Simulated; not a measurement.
# Ge8Co4Tb4, a composed functional: a self-consistent calculation at fixed positions

Program: an electronic-structure code (development build), plane waves with its own PAW datasets. The cell is a known structure type with other elements put in, then strained and with its atoms displaced. It was generated, and needn't be a real material.

## Input

Lengths are in Å, energies in eV and positions fractional. Keys for the starting density, mixing and convergence are left out.

```yaml
crystal:
  lattice:
    - [0.207373, 8.648915, 0.070615]
    - [4.135061, 0.102281, 0.082241]
    - [2.016277, 4.309982, -8.230058]
  atoms:
    - { symbol: Ge, position: [0.385747, 0.428923, 0.170682] }
    - { symbol: Ge, position: [0.590946, 0.542862, 0.863138] }
    - { symbol: Co, position: [0.600188, 0.362035, 0.330078] }
    - { symbol: Co, position: [0.106316, 0.330132, 0.280403] }
    - { symbol: Co, position: [0.408378, 0.644884, 0.711849] }
    - { symbol: Co, position: [0.895473, 0.60855, 0.701509] }
    - { symbol: Tb, position: [0.230832, 0.191099, 0.591296] }
    - { symbol: Tb, position: [0.825108, 0.83656, 0.392477] }
    - { symbol: Ge, position: [0.080812, 0.549903, 0.878545] }
    - { symbol: Ge, position: [0.935361, 0.422302, 0.16156] }
    - { symbol: Tb, position: [0.231183, 0.035011, 0.996482] }
    - { symbol: Tb, position: [0.765891, 0.00477, 0.992115] }
    - { symbol: Ge, position: [0.540865, 0.199718, 0.575775] }
    - { symbol: Ge, position: [0.855972, 0.261993, 0.581929] }
    - { symbol: Ge, position: [0.433236, 0.807523, 0.402298] }
    - { symbol: Ge, position: [0.171739, 0.835993, 0.399791] }
kpoints:
  mp_grid: { grid: [3, 5, 2], shift: [0.5, 0.5, 0.5] }
magnetization:
  spin_polarized: false
scf:
  occupations: { method: fermi_dirac }
  lower_state_search: "off"
hamiltonian:
  pseudopotentials: { kind: paw }
  xc:
    exchange: { pbe: { weight: 1.0, kappa: 0.996, mu: 0.2584 } }
    correlation: lyp
basis:
  ecutwfc: 420
```

## Result

- Free energy: -95033.6934 eV per cell, -5939.6058 eV per atom (its zero depends on the PAW datasets)
- Energy extrapolated to zero smearing: -95032.9953 eV per cell
- Valence electrons: 256
- k-points at the start of the run: 15
- Spin: not polarised

Electrons near each atom are the smooth valence density's integral over a sphere (radii in Å: Ge 1.40, Co 1.39, Tb 1.40). The spheres may overlap, only waves up to 11 Å⁻¹ are summed, and the values aren't ionic charges.

| Atom | Electrons |
|---|---|
| Ge 1 | 13.07 |
| Ge 2 | 13.00 |
| Co 3 | 17.01 |
| Co 4 | 17.18 |
| Co 5 | 16.74 |
| Co 6 | 16.82 |
| Tb 7 | 17.12 |
| Tb 8 | 17.03 |
| Ge 9 | 13.23 |
| Ge 10 | 13.42 |
| Tb 11 | 16.90 |
| Tb 12 | 16.82 |
| Ge 13 | 13.46 |
| Ge 14 | 13.25 |
| Ge 15 | 13.37 |
| Ge 16 | 13.25 |

Long-wave Fourier components of the smooth valence density, as its integral over the cell times exp(-iG·r), in electrons:

| h k l | d, Å | Re | Im |
|---|---|---|---|
| 0 0 1 | 8.301 | -26.4 | -5.58 |
| 1 0 0 | 7.711 | 4.91 | -7.13 |
| 1 0 1 | 7.619 | 6.47 | -7.01 |
| 1 0 -1 | 4.691 | 14.6 | 4.71 |
| 1 0 2 | 4.630 | -8.56 | -2.14 |
| 2 0 1 | 4.320 | -25.7 | -11.9 |
| 0 0 2 | 4.151 | -1.15 | 11.1 |
| 0 1 0 | 4.043 | -25.1 | -13.2 |
| 0 1 1 | 3.972 | -24.2 | -5.16 |
| 2 0 0 | 3.856 | -3.56 | 10.6 |
| 2 0 2 | 3.809 | 10.5 | -7.70 |
| 1 1 1 | 3.798 | 1.29 | 1.05 |
| 1 -1 0 | 3.658 | 4.36 | -3.46 |
| 1 1 0 | 3.509 | -2.42 | -7.69 |

This state isn't known to be the ground state.
